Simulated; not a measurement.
# Sr2F2Fe2P2, PBE with spin-orbit coupling: a self-consistent calculation at fixed positions

Program: an electronic-structure code (development build), plane waves with its own PAW datasets. The cell is a known structure type with other elements put in, at an estimated volume. It was generated, and needn't be a real material.

## Input

Lengths are in Å, energies in eV and positions fractional. Keys for the starting density, mixing and convergence are left out.

```yaml
crystal:
  lattice:
    - [3.995918, 0.0, 0.0]
    - [0.0, 3.995918, 0.0]
    - [0.0, 0.0, 8.93176]
  atoms:
    - { symbol: Sr, position: [0.25, 0.25, 0.3424] }
    - { symbol: Sr, position: [0.75, 0.75, 0.6576] }
    - { symbol: F, position: [0.25, 0.75, 0.5] }
    - { symbol: F, position: [0.75, 0.25, 0.5] }
    - { symbol: Fe, position: [0.25, 0.75, 0.0], spin: 4, spin_axis: [0.0, 0.0, 1.0] }
    - { symbol: Fe, position: [0.75, 0.25, 0.0], spin: -4, spin_axis: [0.0, 0.0, 1.0] }
    - { symbol: P, position: [0.75, 0.75, 0.1642] }
    - { symbol: P, position: [0.25, 0.25, 0.8358] }
kpoints:
  mp_grid: { grid: [5, 5, 2], shift: [0.5, 0.5, 0.5] }
magnetization:
  noncollinear: true
  spin_orbit: true
scf:
  occupations: { method: fermi_dirac, width: 0.078 }
hamiltonian:
  pseudopotentials: { kind: paw_fr }
  xc: pbe
basis:
  ecutwfc: 420
```

## Result

- Free energy: -19188.1896 eV per cell, -2398.5237 eV per atom (its zero depends on the PAW datasets)
- Energy extrapolated to zero smearing: -19188.1393 eV per cell
- Valence electrons: 76
- k-points at the start of the run: 9
- Spin: spinor wavefunctions
- Total spin moment of the cell: about (0.0, 0.0, 0.0) μB

Electrons near each atom are the smooth valence density's integral over a sphere (radii in Å: Sr 1.40, F 0.96, Fe 1.40, P 1.39). The spheres may overlap, only waves up to 11 Å⁻¹ are summed, and the values aren't ionic charges. The spin moments are the program's own, under a smooth weight round each atom that overlaps its neighbours', so an atom can show some of a neighbour's spin and they needn't add up to the total.

| Atom | Electrons | Spin moment (x, y, z), μB |
|---|---|---|
| Sr 1 | 8.08 | 0.00, 0.00, 0.00 |
| Sr 2 | 8.08 | 0.00, 0.00, 0.00 |
| F 3 | 6.74 | 0.00, 0.00, 0.00 |
| F 4 | 6.74 | 0.00, 0.00, 0.00 |
| Fe 5 | 15.48 | 0.00, 0.00, 2.31 |
| Fe 6 | 15.48 | 0.00, 0.00, -2.31 |
| P 7 | 4.57 | 0.00, 0.00, 0.00 |
| P 8 | 4.57 | 0.00, 0.00, 0.00 |

Long-wave Fourier components of the smooth valence density, as its integral over the cell times exp(-iG·r), in electrons:

| h k l | d, Å | Re | Im |
|---|---|---|---|
| 0 0 1 | 8.932 | 11.8 | 0.00 |
| 0 0 2 | 4.466 | 31.3 | 0.00 |
| 0 1 1 | 3.647 | -5.11 | 0.00 |
| 0 1 -1 | 3.647 | 5.11 | 0.00 |
| 1 0 1 | 3.647 | -5.11 | 0.00 |
| 1 0 -1 | 3.647 | 5.11 | 0.00 |
| 0 1 2 | 2.978 | 11.5 | 0.00 |
| 0 1 -2 | 2.978 | -11.5 | 0.00 |
| 1 0 2 | 2.978 | 11.5 | 0.00 |
| 1 0 -2 | 2.978 | -11.5 | 0.00 |
| 0 0 3 | 2.977 | 17.1 | 0.00 |
| 1 1 0 | 2.825 | 20.9 | 0.00 |
| 1 -1 0 | 2.825 | -20.9 | 0.00 |
| 1 1 1 | 2.694 | 14.0 | 0.00 |

This state isn't known to be the ground state.
